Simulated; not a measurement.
# SeRb2Cl6, PBE: a self-consistent calculation at fixed positions

Program: an electronic-structure code (development build), plane waves with its own PAW datasets. The cell is a known structure type with other elements put in, at an estimated volume. It was generated, and needn't be a real material.

## Input

Lengths are in Å, energies in eV and positions fractional. Keys for the starting density, mixing and convergence are left out.

```yaml
crystal:
  lattice:
    - [0.0, 5.185859, 5.185859]
    - [5.185859, 0.0, 5.185859]
    - [5.185859, 5.185859, 0.0]
  atoms:
    - { symbol: Se, position: [0.0, 0.0, 0.0] }
    - { symbol: Rb, position: [0.25, 0.25, 0.25] }
    - { symbol: Rb, position: [0.75, 0.75, 0.75] }
    - { symbol: Cl, position: [0.765, 0.235, 0.235] }
    - { symbol: Cl, position: [0.235, 0.765, 0.235] }
    - { symbol: Cl, position: [0.235, 0.765, 0.765] }
    - { symbol: Cl, position: [0.765, 0.235, 0.765] }
    - { symbol: Cl, position: [0.235, 0.235, 0.765] }
    - { symbol: Cl, position: [0.765, 0.765, 0.235] }
kpoints:
  mp_grid: { grid: [3, 3, 3], shift: [0.0, 0.0, 0.0] }
magnetization:
  spin_polarized: false
scf:
  occupations: { method: fermi_dirac }
  lower_state_search: "off"
hamiltonian:
  pseudopotentials: { kind: paw }
  xc: pbe
basis:
  ecutwfc: 420
```

## Result

- Free energy: -18491.0353 eV per cell, -2054.5595 eV per atom (its zero depends on the PAW datasets)
- Energy extrapolated to zero smearing: -18491.0353 eV per cell
- Valence electrons: 76
- k-points at the start of the run: 4
- Spin: not polarised

Electrons near each atom are the smooth valence density's integral over a sphere (radii in Å: Se 1.40, Rb 1.40, Cl 1.28). The spheres may overlap, only waves up to 11 Å⁻¹ are summed, and the values aren't ionic charges.

| Atom | Electrons |
|---|---|
| Se 1 | 14.75 |
| Rb 2 | 7.43 |
| Rb 3 | 7.43 |
| Cl 4 | 6.16 |
| Cl 5 | 6.16 |
| Cl 6 | 6.16 |
| Cl 7 | 6.16 |
| Cl 8 | 6.16 |
| Cl 9 | 6.16 |

Long-wave Fourier components of the smooth valence density, as its integral over the cell times exp(-iG·r), in electrons:

| h k l | d, Å | Re | Im |
|---|---|---|---|
| 1 1 1 | 5.988 | 17.4 | 0.00 |
| 0 0 1 | 5.988 | 17.4 | 0.00 |
| 0 1 0 | 5.988 | 17.4 | 0.00 |
| 1 0 0 | 5.988 | 17.4 | 0.00 |
| 0 1 1 | 5.186 | 11.7 | 0.00 |
| 1 0 1 | 5.186 | 11.7 | 0.00 |
| 1 1 0 | 5.186 | 11.7 | 0.00 |
| 1 1 2 | 3.667 | 13.5 | 0.00 |
| 1 2 1 | 3.667 | 13.5 | 0.00 |
| 1 -1 0 | 3.667 | 13.5 | 0.00 |
| 2 1 1 | 3.667 | 13.5 | 0.00 |
| 0 1 -1 | 3.667 | 13.5 | 0.00 |
| 1 0 -1 | 3.667 | 13.5 | 0.00 |
| 0 1 2 | 3.127 | 10.2 | 0.00 |

This state isn't known to be the ground state.
